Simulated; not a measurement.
# La2In2Si10, r2SCAN: a self-consistent calculation at fixed positions

Program: an electronic-structure code (development build), plane waves with its own PAW datasets. The cell is a known structure type with other elements put in, at an estimated volume. It was generated, and needn't be a real material.

## Input

Lengths are in Å, energies in eV and positions fractional. Keys for the starting density, mixing and convergence are left out.

```yaml
crystal:
  lattice:
    - [5.187242, 0.0, 0.0]
    - [-2.593621, 4.49229, 0.0]
    - [-2.593621, 1.49743, 10.507779]
  atoms:
    - { symbol: La, position: [0.0, 0.0, 0.0] }
    - { symbol: La, position: [0.5, 0.5, 0.5] }
    - { symbol: In, position: [0.11026, 0.88974, 0.33078] }
    - { symbol: In, position: [0.88974, 0.11026, 0.66922] }
    - { symbol: Si, position: [0.33355, 0.66645, 0.00065] }
    - { symbol: Si, position: [0.66645, 0.33355, 0.99935] }
    - { symbol: Si, position: [0.19824, 0.80176, 0.59472] }
    - { symbol: Si, position: [0.80176, 0.19824, 0.40528] }
    - { symbol: Si, position: [0.56701, 0.43299, 0.20406] }
    - { symbol: Si, position: [0.56701, 0.92996, 0.20406] }
    - { symbol: Si, position: [0.07004, 0.43299, 0.20406] }
    - { symbol: Si, position: [0.43299, 0.56701, 0.79594] }
    - { symbol: Si, position: [0.92996, 0.56701, 0.79594] }
    - { symbol: Si, position: [0.43299, 0.07004, 0.79594] }
kpoints:
  mp_grid: { grid: [4, 4, 2], shift: [0.5, 0.5, 0.0] }
magnetization:
  spin_polarized: false
scf:
  occupations: { method: methfessel_paxton, width: 0.1527 }
  lower_state_search: "off"
hamiltonian:
  pseudopotentials: { kind: paw }
  xc: r2scan
basis:
  ecutwfc: 500
```

## Result

- Free energy: -30141.6739 eV per cell, -2152.9767 eV per atom (its zero depends on the PAW datasets)
- Energy extrapolated to zero smearing: -30141.6697 eV per cell
- Valence electrons: 88
- k-points at the start of the run: 12
- Spin: not polarised

Electrons near each atom are the smooth valence density's integral over a sphere (radii in Å: La 1.40, In 1.40, Si 1.40). The spheres may overlap, only waves up to 11 Å⁻¹ are summed, and the values aren't ionic charges.

| Atom | Electrons |
|---|---|
| La 1 | 8.38 |
| La 2 | 8.27 |
| In 3 | 11.57 |
| In 4 | 11.57 |
| Si 5 | 3.53 |
| Si 6 | 3.53 |
| Si 7 | 3.33 |
| Si 8 | 3.33 |
| Si 9 | 3.51 |
| Si 10 | 3.51 |
| Si 11 | 3.51 |
| Si 12 | 3.51 |
| Si 13 | 3.51 |
| Si 14 | 3.51 |

Long-wave Fourier components of the smooth valence density, as its integral over the cell times exp(-iG·r), in electrons:

| h k l | d, Å | Re | Im |
|---|---|---|---|
| 0 0 1 | 10.508 | -4.54 | 0.00 |
| 0 0 2 | 5.254 | -1.95 | 0.00 |
| 0 1 0 | 4.447 | 10.3 | 0.00 |
| 1 0 0 | 4.447 | 10.3 | 0.00 |
| 1 -1 -1 | 4.447 | 10.2 | 0.00 |
| 0 1 1 | 4.320 | 8.06 | 0.00 |
| 1 0 -1 | 4.320 | 8.06 | 0.00 |
| 1 -1 0 | 4.320 | 8.02 | 0.00 |
| 0 1 -1 | 3.903 | -5.99 | 0.00 |
| 1 0 1 | 3.903 | -5.99 | 0.00 |
| 1 -1 -2 | 3.903 | -6.00 | 0.00 |
| 0 1 2 | 3.659 | -13.0 | 0.00 |
| 1 0 -2 | 3.659 | -13.0 | 0.00 |
| 1 -1 1 | 3.659 | -13.0 | 0.00 |

This state isn't known to be the ground state.
